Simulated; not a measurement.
# MgAlF5, HSE06: a self-consistent calculation at fixed positions

Program: an electronic-structure code (development build), plane waves with its own PAW datasets. The cell is strained, with displaced atoms. It was generated, and needn't be a real material.

## Input

Lengths are in Å, energies in eV and positions fractional. Keys for the starting density, mixing and convergence are left out.

```yaml
crystal:
  lattice:
    - [0.031816, -0.021579, 3.604078]
    - [3.813537, -3.185946, 1.853318]
    - [3.72394, 3.117361, -1.788052]
  atoms:
    - { symbol: Mg, position: [0.009513, 0.992221, 0.01509] }
    - { symbol: Al, position: [0.974168, 0.542916, 0.508389] }
    - { symbol: F, position: [0.920338, 0.765496, 0.753662] }
    - { symbol: F, position: [0.973839, 0.291375, 0.244472] }
    - { symbol: F, position: [0.446696, 0.512667, 0.496574] }
    - { symbol: F, position: [0.72281, 0.809292, 0.211753] }
    - { symbol: F, position: [0.287614, 0.211792, 0.775224] }
kpoints:
  mp_grid: { grid: [4, 2, 2], shift: [0, 0, 0] }
magnetization:
  spin_polarized: false
scf:
  occupations: { method: fermi_dirac }
hamiltonian:
  pseudopotentials: { kind: paw }
  xc: hse06
basis:
  ecutwfc: 420
```

## Result

The hybrid ran on the mesh above. Its free energy and density were then corrected to a 6×4×4 mesh, by adding the change that a PBE run showed between the two meshes.

- Free energy: -6513.1124 eV per cell, -930.4446 eV per atom (its zero depends on the PAW datasets)
- Valence electrons: 48
- k-points at the start of the run: 12
- Spin: not polarised

Electrons near each atom are the smooth valence density's integral over a sphere (radii in Å: Mg 1.40, Al 1.40, F 0.96). The spheres may overlap, only waves up to 11 Å⁻¹ are summed, and the values aren't ionic charges.

| Atom | Electrons |
|---|---|
| Mg 1 | 9.30 |
| Al 2 | 4.52 |
| F 3 | 6.84 |
| F 4 | 6.78 |
| F 5 | 6.87 |
| F 6 | 6.83 |
| F 7 | 6.78 |

Long-wave Fourier components of the smooth valence density, as its integral over the cell times exp(-iG·r), in electrons:

| h k l | d, Å | Re | Im |
|---|---|---|---|
| 0 1 0 | 4.868 | 3.38 | 1.05 |
| 0 0 1 | 4.782 | 3.40 | -0.75 |
| 0 1 1 | 3.768 | 14.4 | 0.86 |
| 1 1 0 | 3.273 | -1.98 | 2.18 |
| 1 0 -1 | 3.229 | 2.83 | 3.56 |
| 1 1 -1 | 3.142 | 9.51 | 1.31 |
| 0 1 -1 | 3.140 | 14.4 | -0.68 |
| 1 0 0 | 3.110 | 10.5 | 1.47 |
| 1 2 0 | 2.442 | -11.3 | 0.19 |
| 0 2 0 | 2.434 | -5.56 | 4.18 |
| 1 1 1 | 2.405 | -8.33 | -3.46 |
| 1 -1 -1 | 2.392 | -9.16 | -6.49 |
| 0 0 2 | 2.391 | -7.17 | -1.85 |
| 1 0 -2 | 2.385 | -8.82 | -3.30 |

This state isn't known to be the ground state.
